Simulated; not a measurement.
# H3MgK, PBEsol: a self-consistent calculation at fixed positions

Program: an electronic-structure code (development build), plane waves with its own PAW datasets. The cell is strained, with displaced atoms. It was generated, and needn't be a real material.

## Input

Lengths are in Å, energies in eV and positions fractional. Keys for the starting density, mixing and convergence are left out.

```yaml
crystal:
  lattice:
    - [4.118259, -0.024344, 0.073681]
    - [-0.024344, 4.026416, 0.015768]
    - [0.073681, 0.015768, 4.114844]
  atoms:
    - { symbol: H, position: [0.007693, 0.513183, 0.470117] }
    - { symbol: H, position: [0.490431, 0.989953, 0.493511] }
    - { symbol: H, position: [0.504882, 0.479826, 0.963157] }
    - { symbol: Mg, position: [0.529018, 0.459804, 0.553769] }
    - { symbol: K, position: [0.974139, 0.976481, 0.001748] }
kpoints:
  mp_grid: { grid: [5, 5, 5], shift: [0.0, 0.0, 0.5] }
magnetization:
  spin_polarized: false
scf:
  occupations: { method: fermi_dirac, width: 0.021 }
  lower_state_search: "off"
hamiltonian:
  pseudopotentials: { kind: paw }
  xc: pbesol
basis:
  ecutwfc: 420
```

## Result

- Free energy: -3476.0207 eV per cell, -695.2041 eV per atom (its zero depends on the PAW datasets)
- Energy extrapolated to zero smearing: -3476.0207 eV per cell
- Valence electrons: 22
- k-points at the start of the run: 63
- Spin: not polarised

Electrons near each atom are the smooth valence density's integral over a sphere (radii in Å: H 0.66, Mg 1.40, K 1.40). The spheres may overlap, only waves up to 11 Å⁻¹ are summed, and the values aren't ionic charges.

| Atom | Electrons |
|---|---|
| H 1 | 0.63 |
| H 2 | 0.64 |
| H 3 | 0.67 |
| Mg 4 | 9.05 |
| K 5 | 7.86 |

Long-wave Fourier components of the smooth valence density, as its integral over the cell times exp(-iG·r), in electrons:

| h k l | d, Å | Re | Im |
|---|---|---|---|
| 1 0 0 | 4.116 | -2.51 | 2.42 |
| 0 0 1 | 4.113 | -2.10 | 2.61 |
| 0 1 0 | 4.026 | -2.38 | -1.05 |
| 1 0 1 | 2.963 | 10.2 | -2.99 |
| 1 -1 0 | 2.896 | 10.4 | -3.04 |
| 0 1 1 | 2.889 | 11.0 | -0.23 |
| 0 1 -1 | 2.865 | 9.70 | 4.55 |
| 1 1 0 | 2.861 | 10.7 | 2.04 |
| 1 0 -1 | 2.858 | 10.8 | 2.32 |
| 1 -1 1 | 2.390 | 1.24 | 4.71 |
| 1 1 1 | 2.383 | -0.57 | 3.20 |
| 1 -1 -1 | 2.346 | -0.69 | 0.34 |
| 1 1 -1 | 2.316 | -0.42 | -1.55 |
| 2 0 0 | 2.058 | 9.92 | -1.13 |

This state isn't known to be the ground state.
